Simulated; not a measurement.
# Ti2Mn4O8, PBE +U: a self-consistent calculation at fixed positions

Program: an electronic-structure code (development build), plane waves with its own PAW datasets. The cell is a known structure type with other elements put in, at an estimated volume. It was generated, and needn't be a real material.

## Input

Lengths are in Å, energies in eV and positions fractional. Keys for the starting density, mixing and convergence are left out.

```yaml
crystal:
  lattice:
    - [0.0, 4.14639825, 4.14639825]
    - [4.14639825, 0.0, 4.14639825]
    - [4.14639825, 4.14639825, 0.0]
  atoms:
    - { symbol: Ti, position: [0.125, 0.125, 0.125] }
    - { symbol: Ti, position: [0.875, 0.875, 0.875] }
    - { symbol: Mn, position: [0.5, 0.5, 0.5] }
    - { symbol: Mn, position: [0.0, 0.5, 0.5] }
    - { symbol: Mn, position: [0.5, 0.5, 0.0] }
    - { symbol: Mn, position: [0.5, 0.0, 0.5] }
    - { symbol: O, position: [0.2613, 0.2613, 0.2613] }
    - { symbol: O, position: [0.2839, 0.7387, 0.7387] }
    - { symbol: O, position: [0.2613, 0.2613, 0.7161] }
    - { symbol: O, position: [0.7387, 0.2839, 0.7387] }
    - { symbol: O, position: [0.7161, 0.2613, 0.2613] }
    - { symbol: O, position: [0.7387, 0.7387, 0.7387] }
    - { symbol: O, position: [0.2613, 0.7161, 0.2613] }
    - { symbol: O, position: [0.7387, 0.7387, 0.2839] }
kpoints:
  mp_grid: { grid: [4, 4, 4], shift: [0.0, 0.0, 0.0] }
magnetization:
  spin_polarized: true
scf:
  occupations: { method: fermi_dirac }
hamiltonian:
  pseudopotentials: { kind: paw }
  xc: pbe
  hubbard:
    projectors: all-electron-ortho-atomic
    sites:
      - { species: Ti, l: d, u_eff: 2.49 }
      - { species: O, l: p, u_eff: 2.0 }
basis:
  ecutwfc: 420
```

## Result

- Free energy: -25129.6841 eV per cell, -1794.9774 eV per atom (its zero depends on the PAW datasets)
- Energy extrapolated to zero smearing: -25129.5776 eV per cell
- Valence electrons: 132
- k-points at the start of the run: 36 (the crystal's symmetry wasn't imposed)
- Spin: collinear
- Total spin moment of the cell: about 10.5 μB

Electrons near each atom are the smooth valence density's integral over a sphere (radii in Å: Ti 1.40, Mn 1.40, O 0.95). The spheres may overlap, only waves up to 11 Å⁻¹ are summed, and the values aren't ionic charges. The spin moments are the program's own, from other spheres that don't overlap.

| Atom | Electrons | Spin moment, μB |
|---|---|---|
| Ti 1 | 11.48 | 0.71 |
| Ti 2 | 11.48 | 0.71 |
| Mn 3 | 15.23 | 3.49 |
| Mn 4 | 15.25 | -3.48 |
| Mn 5 | 15.24 | 3.49 |
| Mn 6 | 15.24 | 3.49 |
| O 7 | 5.84 | 0.01 |
| O 8 | 5.84 | 0.07 |
| O 9 | 5.84 | 0.01 |
| O 10 | 5.84 | 0.01 |
| O 11 | 5.84 | 0.07 |
| O 12 | 5.84 | 0.01 |
| O 13 | 5.84 | 0.01 |
| O 14 | 5.84 | 0.01 |

Long-wave Fourier components of the smooth valence density, as its integral over the cell times exp(-iG·r), in electrons:

| h k l | d, Å | Re | Im |
|---|---|---|---|
| 0 0 1 | 4.788 | -16.5 | 0.00 |
| 0 1 0 | 4.788 | -16.5 | 0.00 |
| 1 0 0 | 4.788 | -16.5 | 0.00 |
| 1 1 1 | 4.788 | 16.5 | 0.00 |
| 0 1 -1 | 2.932 | 15.0 | 0.00 |
| 1 0 -1 | 2.932 | 14.9 | 0.00 |
| 1 1 2 | 2.932 | -14.9 | 0.00 |
| 1 -1 0 | 2.932 | 14.9 | 0.00 |
| 1 2 1 | 2.932 | -14.9 | 0.00 |
| 2 1 1 | 2.932 | -15.0 | 0.00 |
| 0 1 2 | 2.500 | -26.0 | 0.00 |
| 0 2 1 | 2.500 | -26.0 | 0.00 |
| 1 0 2 | 2.500 | -26.1 | 0.00 |
| 1 1 -1 | 2.500 | 26.1 | 0.00 |

This state isn't known to be the ground state.
